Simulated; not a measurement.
# Cs2AlF6, HSE06: a self-consistent calculation at fixed positions

Program: an electronic-structure code (development build), plane waves with its own PAW datasets. The cell is a crystal's, with a point defect. It was generated, and needn't be a real material.

## Input

Lengths are in Å, energies in eV and positions fractional. Keys for the starting density, mixing and convergence are left out.

```yaml
crystal:
  lattice:
    - [-0.093636, 4.891388, 4.595575]
    - [4.820629, -0.076032, 4.577972]
    - [4.741693, 4.794848, 0.002904]
  atoms:
    - { symbol: Cs, position: [0.740565, 0.75705, 0.748331] }
    - { symbol: Cs, position: [0.241089, 0.254685, 0.262044] }
    - { symbol: Al, position: [0.499676, 0.501606, 0.502207] }
    - { symbol: F, position: [0.304139, 0.697767, 0.684894] }
    - { symbol: F, position: [0.690711, 0.316437, 0.684304] }
    - { symbol: F, position: [0.695043, 0.308218, 0.31015] }
    - { symbol: F, position: [0.311963, 0.699979, 0.297648] }
    - { symbol: F, position: [0.684066, 0.695235, 0.315672] }
    - { symbol: F, position: [0.316793, 0.296428, 0.703227] }
kpoints:
  mp_grid: { grid: [2, 2, 2], shift: [0, 0, 0] }
magnetization:
  spin_polarized: false
scf:
  occupations: { method: fermi_dirac }
hamiltonian:
  pseudopotentials: { kind: paw }
  xc: hse06
total_charge: -1
basis:
  ecutwfc: 420
```

## Result

The hybrid ran on the mesh above. Its free energy and density were then corrected to a 3×3×4 mesh, by adding the change that a PBE run showed between the two meshes.

- Free energy: -16747.7844 eV per cell, -1860.8649 eV per atom (its zero depends on the PAW datasets)
- Valence electrons: 64
- k-points at the start of the run: 8
- Spin: not polarised

Electrons near each atom are the smooth valence density's integral over a sphere (radii in Å: Cs 1.40, Al 1.40, F 0.96). The spheres may overlap, only waves up to 11 Å⁻¹ are summed, and the values aren't ionic charges.

| Atom | Electrons |
|---|---|
| Cs 1 | 6.70 |
| Cs 2 | 6.70 |
| Al 3 | 4.62 |
| F 4 | 6.78 |
| F 5 | 6.79 |
| F 6 | 6.77 |
| F 7 | 6.76 |
| F 8 | 6.81 |
| F 9 | 6.79 |

Long-wave Fourier components of the smooth valence density, as its integral over the cell times exp(-iG·r), in electrons:

| h k l | d, Å | Re | Im |
|---|---|---|---|
| 1 0 0 | 5.572 | -16.6 | 0.04 |
| 0 1 0 | 5.544 | -15.0 | 0.24 |
| 1 1 1 | 5.435 | -16.1 | 0.21 |
| 0 0 1 | 5.430 | -16.5 | -0.05 |
| 1 0 1 | 4.879 | 6.59 | -1.35 |
| 0 1 1 | 4.826 | 6.73 | 0.41 |
| 1 1 0 | 4.585 | 6.85 | -1.46 |
| 1 -1 0 | 3.494 | 2.28 | -0.19 |
| 1 1 2 | 3.372 | 2.57 | -2.09 |
| 2 1 1 | 3.348 | 2.81 | 0.75 |
| 0 1 -1 | 3.334 | 1.61 | -0.27 |
| 1 0 -1 | 3.329 | 2.37 | -0.48 |
| 1 2 1 | 3.319 | 1.86 | -0.77 |
| 2 0 1 | 2.955 | 1.59 | 0.70 |

This state isn't known to be the ground state.
